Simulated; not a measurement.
# Cs2AlS6, PBE: a self-consistent calculation at fixed positions

Program: an electronic-structure code (development build), plane waves with its own PAW datasets. The cell is a crystal's, with a point defect. It was generated, and needn't be a real material.

## Input

Lengths are in Å, energies in eV and positions fractional. Keys for the starting density, mixing and convergence are left out.

```yaml
crystal:
  lattice:
    - [0.057519, 4.851041, 5.1741]
    - [5.287454, -0.046045, 5.277664]
    - [5.081901, 4.749052, 0.159508]
  atoms:
    - { symbol: Cs, position: [0.244658, 0.225851, 0.278606] }
    - { symbol: Cs, position: [0.750881, 0.711221, 0.766193] }
    - { symbol: Al, position: [0.497088, 0.492313, 0.499787] }
    - { symbol: S, position: [0.32212, 0.669733, 0.309714] }
    - { symbol: S, position: [0.301739, 0.703118, 0.70408] }
    - { symbol: S, position: [0.688249, 0.334493, 0.6648] }
    - { symbol: S, position: [0.692746, 0.32672, 0.279605] }
    - { symbol: S, position: [0.277865, 0.299698, 0.719695] }
    - { symbol: S, position: [0.663763, 0.706425, 0.304906] }
kpoints:
  mp_grid: { grid: [3, 3, 3], shift: [0.5, 0.5, 0.5] }
magnetization:
  spin_polarized: false
scf:
  occupations: { method: gaussian, width: 0.0505 }
  lower_state_search: "off"
hamiltonian:
  pseudopotentials: { kind: paw }
  xc: pbe
total_charge: 1
basis:
  ecutwfc: 420
```

## Result

- Free energy: -17287.2909 eV per cell, -1920.8101 eV per atom (its zero depends on the PAW datasets)
- Energy extrapolated to zero smearing: -17287.2871 eV per cell
- Valence electrons: 56
- k-points at the start of the run: 14
- Spin: not polarised

Electrons near each atom are the smooth valence density's integral over a sphere (radii in Å: Cs 1.40, Al 1.40, S 1.32). The spheres may overlap, only waves up to 11 Å⁻¹ are summed, and the values aren't ionic charges.

| Atom | Electrons |
|---|---|
| Cs 1 | 6.67 |
| Cs 2 | 6.68 |
| Al 3 | 6.03 |
| S 4 | 5.43 |
| S 5 | 5.13 |
| S 6 | 5.46 |
| S 7 | 5.26 |
| S 8 | 5.16 |
| S 9 | 5.27 |

Long-wave Fourier components of the smooth valence density, as its integral over the cell times exp(-iG·r), in electrons:

| h k l | d, Å | Re | Im |
|---|---|---|---|
| 0 1 0 | 5.942 | -13.8 | 0.15 |
| 1 1 1 | 5.869 | -10.7 | -0.50 |
| 1 0 0 | 5.797 | -12.1 | -0.64 |
| 0 0 1 | 5.637 | -11.2 | -0.06 |
| 0 1 1 | 5.149 | 0.74 | -0.54 |
| 1 1 0 | 5.141 | 1.14 | -4.64 |
| 1 0 1 | 4.821 | 2.30 | 2.70 |
| 1 2 1 | 3.735 | 5.61 | 2.87 |
| 1 -1 0 | 3.574 | 6.74 | -0.67 |
| 1 0 -1 | 3.548 | 4.96 | -0.66 |
| 2 1 1 | 3.539 | 6.32 | -0.56 |
| 0 1 -1 | 3.495 | 5.74 | 1.77 |
| 1 1 2 | 3.468 | 5.29 | -1.07 |
| 0 2 1 | 3.153 | -0.09 | -0.50 |

This state isn't known to be the ground state.
